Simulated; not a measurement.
# SrNiO3, PBE0: a self-consistent calculation at fixed positions

Program: an electronic-structure code (development build), plane waves with its own PAW datasets. The cell is a known structure type with other elements put in, at an estimated volume. It was generated, and needn't be a real material.

## Input

Lengths are in Å, energies in eV and positions fractional. Keys for the starting density, mixing and convergence are left out.

```yaml
crystal:
  lattice:
    - [3.86245506, 0.0, 0.0]
    - [0.0, 3.86245506, 0.0]
    - [0.0, 0.0, 3.86245506]
  atoms:
    - { symbol: Sr, position: [0.0, 0.0, 0.0] }
    - { symbol: Ni, position: [0.5, 0.5, 0.5] }
    - { symbol: O, position: [0.5, 0.5, 0.0] }
    - { symbol: O, position: [0.0, 0.5, 0.5] }
    - { symbol: O, position: [0.5, 0.0, 0.5] }
kpoints:
  mp_grid: { grid: [3, 3, 3], shift: [0, 0, 0] }
magnetization:
  spin_polarized: false
scf:
  occupations: { method: fermi_dirac }
hamiltonian:
  pseudopotentials: { kind: paw }
  xc: pbe0
basis:
  ecutwfc: 420
```

## Result

The hybrid ran on the mesh above. Its free energy and density were then corrected to a 5×5×5 mesh, by adding the change that a PBE run showed between the two meshes.

- Free energy: -11085.4317 eV per cell, -2217.0863 eV per atom (its zero depends on the PAW datasets)
- Valence electrons: 46
- k-points at the start of the run: 4
- Spin: not polarised

Electrons near each atom are the smooth valence density's integral over a sphere (radii in Å: Sr 1.40, Ni 1.38, O 0.95). The spheres may overlap, only waves up to 11 Å⁻¹ are summed, and the values aren't ionic charges.

| Atom | Electrons |
|---|---|
| Sr 1 | 7.97 |
| Ni 2 | 18.40 |
| O 3 | 5.63 |
| O 4 | 5.63 |
| O 5 | 5.63 |

Long-wave Fourier components of the smooth valence density, as its integral over the cell times exp(-iG·r), in electrons:

| h k l | d, Å | Re | Im |
|---|---|---|---|
| 0 0 1 | 3.862 | -13.8 | 0.00 |
| 0 1 0 | 3.862 | -13.8 | 0.00 |
| 1 0 0 | 3.862 | -13.8 | 0.00 |
| 0 1 1 | 2.731 | 12.6 | 0.00 |
| 0 1 -1 | 2.731 | 12.6 | 0.00 |
| 1 0 1 | 2.731 | 12.6 | 0.00 |
| 1 0 -1 | 2.731 | 12.6 | 0.00 |
| 1 1 0 | 2.731 | 12.6 | 0.00 |
| 1 -1 0 | 2.731 | 12.6 | 0.00 |
| 1 1 1 | 2.230 | 1.99 | 0.00 |
| 1 1 -1 | 2.230 | 1.99 | 0.00 |
| 1 -1 1 | 2.230 | 1.99 | 0.00 |
| 1 -1 -1 | 2.230 | 1.99 | 0.00 |
| 0 0 2 | 1.931 | 20.7 | 0.00 |

This state isn't known to be the ground state.
